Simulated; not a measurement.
# Nd4Si2Mg2S8, a composed functional: a self-consistent calculation at fixed positions

Program: an electronic-structure code (development build), plane waves with its own PAW datasets. The cell is a known structure type with other elements put in, then strained and with its atoms displaced. It was generated, and needn't be a real material.

## Input

Lengths are in Å, energies in eV and positions fractional. Keys for the starting density, mixing and convergence are left out.

```yaml
crystal:
  lattice:
    - [8.245645, -0.042285, 0.059675]
    - [-0.036051, 7.063807, 0.059414]
    - [0.048755, 0.056935, 6.506781]
  atoms:
    - { symbol: Nd, position: [0.254523, 0.178471, 0.492185] }
    - { symbol: Nd, position: [0.244355, 0.818182, 0.976548] }
    - { symbol: Nd, position: [0.743698, 0.173667, 0.50879] }
    - { symbol: Nd, position: [0.766662, 0.836377, 0.002384] }
    - { symbol: Si, position: [0.007695, 0.33039, 0.005104] }
    - { symbol: Si, position: [0.496773, 0.672508, 0.492568] }
    - { symbol: Mg, position: [0.987839, 0.631416, 0.496981] }
    - { symbol: Mg, position: [0.470515, 0.33293, 0.977641] }
    - { symbol: S, position: [0.233253, 0.170832, 0.113309] }
    - { symbol: S, position: [0.271685, 0.838021, 0.616005] }
    - { symbol: S, position: [0.777562, 0.16335, 0.125877] }
    - { symbol: S, position: [0.74047, 0.831623, 0.610092] }
    - { symbol: S, position: [0.984124, 0.301436, 0.651808] }
    - { symbol: S, position: [0.491026, 0.671257, 0.159513] }
    - { symbol: S, position: [0.008936, 0.63867, 0.103443] }
    - { symbol: S, position: [0.511862, 0.352048, 0.601727] }
kpoints:
  mp_grid: { grid: [3, 3, 3], shift: [0.0, 0.5, 0.5] }
magnetization:
  spin_polarized: false
scf:
  occupations: { method: fermi_dirac, width: 0.1002 }
  lower_state_search: standard
hamiltonian:
  pseudopotentials: { kind: paw }
  xc: { exchange: r2scan, correlation: pbesol }
basis:
  ecutwfc: 500
```

## Result

- Free energy: -41833.9815 eV per cell, -2614.6238 eV per atom (its zero depends on the PAW datasets)
- Energy extrapolated to zero smearing: -41833.3461 eV per cell
- Valence electrons: 132
- k-points at the start of the run: 14
- Spin: not polarised

Electrons near each atom are the smooth valence density's integral over a sphere (radii in Å: Nd 1.40, Si 1.40, Mg 1.40, S 1.32). The spheres may overlap, only waves up to 11 Å⁻¹ are summed, and the values aren't ionic charges.

| Atom | Electrons |
|---|---|
| Nd 1 | 11.84 |
| Nd 2 | 11.93 |
| Nd 3 | 12.02 |
| Nd 4 | 11.80 |
| Si 5 | 3.43 |
| Si 6 | 3.42 |
| Mg 7 | 8.78 |
| Mg 8 | 8.85 |
| S 9 | 5.65 |
| S 10 | 5.69 |
| S 11 | 5.63 |
| S 12 | 5.59 |
| S 13 | 5.70 |
| S 14 | 5.61 |
| S 15 | 5.71 |
| S 16 | 5.72 |

Long-wave Fourier components of the smooth valence density, as its integral over the cell times exp(-iG·r), in electrons:

| h k l | d, Å | Re | Im |
|---|---|---|---|
| 1 0 0 | 8.245 | 1.45 | -0.95 |
| 0 1 0 | 7.063 | 8.13 | -2.08 |
| 0 0 1 | 6.505 | -0.74 | 2.00 |
| 1 -1 0 | 5.392 | -0.02 | -6.10 |
| 1 1 0 | 5.336 | -1.01 | 9.59 |
| 1 0 1 | 5.144 | -5.42 | -4.25 |
| 1 0 -1 | 5.071 | -5.93 | -2.88 |
| 0 1 1 | 4.827 | 1.76 | 17.9 |
| 0 1 -1 | 4.744 | 0.53 | 15.9 |
| 1 1 1 | 4.173 | 5.78 | 6.26 |
| 1 -1 -1 | 4.158 | 5.41 | 2.60 |
| 1 -1 1 | 4.144 | 9.44 | -0.89 |
| 2 0 0 | 4.122 | -16.5 | 6.39 |
| 1 1 -1 | 4.081 | 6.48 | 1.32 |

This state isn't known to be the ground state.
